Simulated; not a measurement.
# PaNa3F8, a composed functional: a self-consistent calculation at fixed positions

Program: an electronic-structure code (development build), plane waves with its own PAW datasets. The cell is disordered. It was generated, and needn't be a real material.

## Input

Lengths are in Å, energies in eV and positions fractional. Keys for the starting density, mixing and convergence are left out.

```yaml
crystal:
  lattice:
    - [5.185316, -0.759677, 0.580138]
    - [0.006284, 6.006161, 0.261852]
    - [1.62009, -0.169263, 5.478]
  atoms:
    - { symbol: Pa, position: [0.862407, 0.72964, 0.320791] }
    - { symbol: Na, position: [0.929564, 0.202722, 0.007212] }
    - { symbol: Na, position: [0.253536, 0.890202, 0.617759] }
    - { symbol: Na, position: [0.752009, 0.219662, 0.574494] }
    - { symbol: F, position: [0.178133, 0.433383, 0.625201] }
    - { symbol: F, position: [0.78693, 0.778206, 0.90381] }
    - { symbol: F, position: [0.157437, 0.575136, 0.897837] }
    - { symbol: F, position: [0.198568, 0.120482, 0.237234] }
    - { symbol: F, position: [0.470794, 0.205781, 0.318347] }
    - { symbol: F, position: [0.427228, 0.473696, 0.31636] }
    - { symbol: F, position: [0.677043, 0.505588, 0.023255] }
    - { symbol: F, position: [0.89618, 0.56064, 0.724727] }
kpoints:
  mp_grid: { grid: [4, 3, 4], shift: [0.5, 0.5, 0.5] }
magnetization:
  spin_polarized: false
scf:
  occupations: { method: fermi_dirac }
  lower_state_search: "off"
hamiltonian:
  pseudopotentials: { kind: paw }
  xc: { exchange: r2scan, correlation: pbesol }
basis:
  ecutwfc: 500
```

## Result

- Free energy: -24617.9186 eV per cell, -2051.4932 eV per atom (its zero depends on the PAW datasets)
- Energy extrapolated to zero smearing: -24617.7881 eV per cell
- Valence electrons: 96
- k-points at the start of the run: 24
- Spin: not polarised

Electrons near each atom are the smooth valence density's integral over a sphere (radii in Å: Pa 1.40, Na 1.40, F 0.96). The spheres may overlap, only waves up to 11 Å⁻¹ are summed, and the values aren't ionic charges.

| Atom | Electrons |
|---|---|
| Pa 1 | 9.53 |
| Na 2 | 8.36 |
| Na 3 | 8.34 |
| Na 4 | 8.28 |
| F 5 | 6.76 |
| F 6 | 6.80 |
| F 7 | 6.76 |
| F 8 | 6.72 |
| F 9 | 6.81 |
| F 10 | 6.71 |
| F 11 | 6.78 |
| F 12 | 6.85 |

Long-wave Fourier components of the smooth valence density, as its integral over the cell times exp(-iG·r), in electrons:

| h k l | d, Å | Re | Im |
|---|---|---|---|
| 0 1 0 | 5.939 | -14.5 | -3.61 |
| 0 0 1 | 5.252 | -2.05 | -0.21 |
| 1 0 0 | 4.800 | 12.2 | 4.16 |
| 1 0 1 | 4.546 | 6.71 | 24.5 |
| 0 1 1 | 4.084 | -15.8 | -2.47 |
| 1 -1 0 | 4.053 | 2.66 | -10.9 |
| 0 1 -1 | 3.800 | 4.84 | 11.3 |
| 1 -1 1 | 3.766 | 0.05 | -16.3 |
| 1 1 0 | 3.478 | -3.20 | 2.35 |
| 1 1 1 | 3.471 | -0.26 | -10.2 |
| 1 0 -1 | 3.003 | 10.4 | -3.83 |
| 0 2 0 | 2.969 | -3.18 | -10.0 |
| 1 -1 -1 | 2.843 | 16.1 | 26.0 |
| 1 0 2 | 2.818 | -0.94 | 8.08 |

This state isn't known to be the ground state.
